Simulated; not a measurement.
# K2Cu4Se8Nb2, LDA: a self-consistent calculation at fixed positions

Program: an electronic-structure code (development build), plane waves with its own PAW datasets. The cell is a known structure type with other elements put in, then strained and with its atoms displaced. It was generated, and needn't be a real material.

## Input

Lengths are in Å, energies in eV and positions fractional. Keys for the starting density, mixing and convergence are left out.

```yaml
crystal:
  lattice:
    - [-8.208359, 0.003257, 0.353249]
    - [-0.260948, 0.104489, 5.509452]
    - [-0.134476, 9.252893, 2.928526]
  atoms:
    - { symbol: K, position: [0.735346, 0.462456, 0.623365] }
    - { symbol: K, position: [0.242288, 0.074802, 0.370286] }
    - { symbol: Cu, position: [0.997794, 0.515711, 0.985959] }
    - { symbol: Cu, position: [0.517255, 0.534517, 0.013707] }
    - { symbol: Se, position: [0.752107, 0.04671, 0.415728] }
    - { symbol: Se, position: [0.246883, 0.460465, 0.586874] }
    - { symbol: Nb, position: [0.760635, 0.385575, 0.216455] }
    - { symbol: Nb, position: [0.236576, 0.586879, 0.778196] }
    - { symbol: Se, position: [0.98472, 0.844651, 0.796903] }
    - { symbol: Se, position: [0.019619, 0.614804, 0.236798] }
    - { symbol: Se, position: [0.496025, 0.837328, 0.793972] }
    - { symbol: Se, position: [0.499624, 0.639566, 0.230266] }
    - { symbol: Cu, position: [0.742448, 0.9005, 0.209852] }
    - { symbol: Cu, position: [0.24285, 0.061264, 0.797586] }
    - { symbol: Se, position: [0.745789, 0.258725, 0.01269] }
    - { symbol: Se, position: [0.256756, 0.260066, 0.991738] }
kpoints:
  mp_grid: { grid: [3, 4, 2], shift: [0.5, 0.5, 0.5] }
magnetization:
  spin_polarized: false
scf:
  occupations: { method: fermi_dirac }
  lower_state_search: "off"
hamiltonian:
  pseudopotentials: { kind: paw }
  xc: lda
basis:
  ecutwfc: 420
```

## Result

- Free energy: -81174.9814 eV per cell, -5073.4363 eV per atom (its zero depends on the PAW datasets)
- Energy extrapolated to zero smearing: -81174.9807 eV per cell
- Valence electrons: 248
- k-points at the start of the run: 12
- Spin: not polarised

Electrons near each atom are the smooth valence density's integral over a sphere (radii in Å: K 1.40, Cu 1.40, Se 1.40, Nb 1.40). The spheres may overlap, only waves up to 11 Å⁻¹ are summed, and the values aren't ionic charges.

| Atom | Electrons |
|---|---|
| K 1 | 7.80 |
| K 2 | 7.79 |
| Cu 3 | 18.87 |
| Cu 4 | 18.86 |
| Se 5 | 15.30 |
| Se 6 | 15.34 |
| Nb 7 | 11.74 |
| Nb 8 | 11.85 |
| Se 9 | 15.30 |
| Se 10 | 14.96 |
| Se 11 | 15.13 |
| Se 12 | 15.10 |
| Cu 13 | 18.78 |
| Cu 14 | 18.74 |
| Se 15 | 15.38 |
| Se 16 | 15.28 |

Long-wave Fourier components of the smooth valence density, as its integral over the cell times exp(-iG·r), in electrons:

| h k l | d, Å | Re | Im |
|---|---|---|---|
| 0 0 1 | 9.196 | 55.7 | -1.64 |
| 1 0 0 | 8.182 | 0.78 | 1.38 |
| 1 0 -1 | 6.118 | -59.6 | -2.49 |
| 1 0 1 | 6.107 | 57.5 | 5.49 |
| 0 1 1 | 5.316 | -27.8 | 7.58 |
| 0 1 0 | 5.207 | -27.0 | 11.0 |
| 1 1 1 | 4.646 | 7.86 | -19.7 |
| 0 0 2 | 4.598 | -22.9 | 8.83 |
| 1 1 0 | 4.575 | -7.45 | 8.64 |
| 1 -1 -1 | 4.291 | -14.4 | -16.3 |
| 1 -1 0 | 4.231 | 4.45 | 15.8 |
| 0 1 2 | 4.169 | -40.6 | -15.2 |
| 2 0 0 | 4.091 | -30.6 | -7.95 |
| 0 1 -1 | 4.015 | -26.4 | -13.9 |

This state isn't known to be the ground state.
